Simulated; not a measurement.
# Lu2Ga2Os2, LDA: a self-consistent calculation at fixed positions

Program: an electronic-structure code (development build), plane waves with its own PAW datasets. The cell is a known structure type with other elements put in, then strained and with its atoms displaced. It was generated, and needn't be a real material.

## Input

Lengths are in Å, energies in eV and positions fractional. Keys for the starting density, mixing and convergence are left out.

```yaml
crystal:
  lattice:
    - [2.042817, 3.625471, -0.047937]
    - [-2.037525, 3.622416, -0.004712]
    - [-0.07244, -0.050941, 6.979551]
  atoms:
    - { symbol: Lu, position: [0.003011, 0.011627, 0.002876] }
    - { symbol: Lu, position: [0.994456, 0.967402, 0.525348] }
    - { symbol: Ga, position: [0.326067, 0.304841, 0.297982] }
    - { symbol: Ga, position: [0.332378, 0.317897, 0.693051] }
    - { symbol: Os, position: [0.640913, 0.660851, 0.22119], spin: 2, spin_axis: [0.2122, 0.38663, 0.89749] }
    - { symbol: Os, position: [0.650499, 0.659797, 0.781018], spin: 2, spin_axis: [0.22673, 0.39253, -0.89135] }
kpoints:
  mp_grid: { grid: [5, 5, 3], shift: [0.5, 0.5, 0.0] }
magnetization:
  noncollinear: true
  spin_orbit: false
scf:
  occupations: { method: gaussian, width: 0.0175 }
hamiltonian:
  pseudopotentials: { kind: paw }
  xc: lda
basis:
  ecutwfc: 420
```

## Result

- Free energy: -58637.6096 eV per cell, -9772.9349 eV per atom (its zero depends on the PAW datasets)
- Energy extrapolated to zero smearing: -58637.6089 eV per cell
- Valence electrons: 108
- k-points at the start of the run: 38
- Spin: spinor wavefunctions
- Total spin moment of the cell: about (0.0, 0.0, 0.1) μB

Electrons near each atom are the smooth valence density's integral over a sphere (radii in Å: Lu 1.40, Ga 1.40, Os 1.40). The spheres may overlap, only waves up to 11 Å⁻¹ are summed, and the values aren't ionic charges. The spin moments are the program's own, under a smooth weight round each atom that overlaps its neighbours', so an atom can show some of a neighbour's spin and they needn't add up to the total.

| Atom | Electrons | Spin moment (x, y, z), μB |
|---|---|---|
| Lu 1 | 23.21 | 0.00, 0.00, 0.00 |
| Lu 2 | 23.20 | 0.00, 0.00, 0.00 |
| Ga 3 | 12.70 | 0.00, 0.00, 0.00 |
| Ga 4 | 12.80 | 0.00, 0.00, 0.00 |
| Os 5 | 15.06 | 0.01, 0.01, 0.01 |
| Os 6 | 15.08 | 0.00, 0.01, 0.01 |

Long-wave Fourier components of the smooth valence density, as its integral over the cell times exp(-iG·r), in electrons:

| h k l | d, Å | Re | Im |
|---|---|---|---|
| 0 0 1 | 6.978 | -2.12 | 2.98 |
| 1 1 0 | 3.624 | 17.3 | -2.10 |
| 1 0 0 | 3.557 | 15.2 | -0.26 |
| 0 1 0 | 3.553 | 18.4 | 2.13 |
| 0 0 2 | 3.489 | 1.31 | -7.20 |
| 1 1 -1 | 3.235 | 4.73 | -17.0 |
| 1 0 -1 | 3.202 | 1.71 | 4.53 |
| 1 1 1 | 3.197 | 1.78 | -11.1 |
| 0 1 1 | 3.181 | -0.05 | 5.59 |
| 0 1 -1 | 3.152 | 1.92 | 1.99 |
| 1 0 1 | 3.137 | 0.20 | 9.92 |
| 1 1 -2 | 2.532 | 40.4 | 10.5 |
| 1 0 -2 | 2.523 | 45.1 | 5.49 |
| 0 1 2 | 2.503 | 41.7 | -2.46 |

This state isn't known to be the ground state.
